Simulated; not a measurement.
# Cs2NaNbI6, r2SCAN +U: a self-consistent calculation at fixed positions

Program: an electronic-structure code (development build), plane waves with its own PAW datasets. The cell is a known structure type with other elements put in, at an estimated volume. It was generated, and needn't be a real material.

## Input

Lengths are in Å, energies in eV and positions fractional. Keys for the starting density, mixing and convergence are left out.

```yaml
crystal:
  lattice:
    - [0.0, 5.64887236, 5.64887236]
    - [5.64887236, 0.0, 5.64887236]
    - [5.64887236, 5.64887236, 0.0]
  atoms:
    - { symbol: Cs, position: [0.25, 0.25, 0.25] }
    - { symbol: Cs, position: [0.75, 0.75, 0.75] }
    - { symbol: Na, position: [0.5, 0.5, 0.5] }
    - { symbol: Nb, position: [0.0, 0.0, 0.0] }
    - { symbol: I, position: [0.23135, 0.76865, 0.76865] }
    - { symbol: I, position: [0.76865, 0.23135, 0.76865] }
    - { symbol: I, position: [0.76865, 0.23135, 0.23135] }
    - { symbol: I, position: [0.23135, 0.76865, 0.23135] }
    - { symbol: I, position: [0.76865, 0.76865, 0.23135] }
    - { symbol: I, position: [0.23135, 0.23135, 0.76865] }
kpoints:
  mp_grid: { grid: [3, 3, 3], shift: [0.0, 0.0, 0.0] }
magnetization:
  spin_polarized: false
scf:
  occupations: { method: fermi_dirac }
  lower_state_search: "off"
hamiltonian:
  pseudopotentials: { kind: paw }
  xc: r2scan
  hubbard:
    projectors: all-electron-ortho-atomic
    sites: [{ species: Nb, l: d, u_eff: 3.2 }]
basis:
  ecutwfc: 500
```

## Result

- Free energy: -62598.3419 eV per cell, -6259.8342 eV per atom (its zero depends on the PAW datasets)
- Energy extrapolated to zero smearing: -62598.2182 eV per cell
- Valence electrons: 142
- k-points at the start of the run: 4
- Spin: not polarised

Electrons near each atom are the smooth valence density's integral over a sphere (radii in Å: Cs 1.40, Na 1.40, Nb 1.40, I 1.40). The spheres may overlap, only waves up to 11 Å⁻¹ are summed, and the values aren't ionic charges.

| Atom | Electrons |
|---|---|
| Cs 1 | 6.68 |
| Cs 2 | 6.68 |
| Na 3 | 8.28 |
| Nb 4 | 11.63 |
| I 5 | 15.26 |
| I 6 | 15.26 |
| I 7 | 15.26 |
| I 8 | 15.26 |
| I 9 | 15.26 |
| I 10 | 15.26 |

Eigenvalues of the Hubbard occupation matrices (for one spin):

- Nb 4 4d: 0.39 0.39 0.47 0.47 0.47

Long-wave Fourier components of the smooth valence density, as its integral over the cell times exp(-iG·r), in electrons:

| h k l | d, Å | Re | Im |
|---|---|---|---|
| 0 0 1 | 6.523 | 13.4 | 0.00 |
| 0 1 0 | 6.523 | 13.4 | 0.00 |
| 1 0 0 | 6.523 | 13.4 | 0.00 |
| 1 1 1 | 6.523 | 13.4 | 0.00 |
| 0 1 1 | 5.649 | 35.5 | 0.00 |
| 1 0 1 | 5.649 | 35.5 | 0.00 |
| 1 1 0 | 5.649 | 35.5 | 0.00 |
| 0 1 -1 | 3.994 | 1.66 | 0.00 |
| 1 0 -1 | 3.994 | 1.66 | 0.00 |
| 1 1 2 | 3.994 | 1.66 | 0.00 |
| 1 -1 0 | 3.994 | 1.66 | 0.00 |
| 1 2 1 | 3.994 | 1.66 | 0.00 |
| 2 1 1 | 3.994 | 1.66 | 0.00 |
| 0 1 2 | 3.406 | -1.70 | 0.00 |

A later search on this cell and these settings reached a state 61 meV per atom lower, so the state above isn't the ground state.
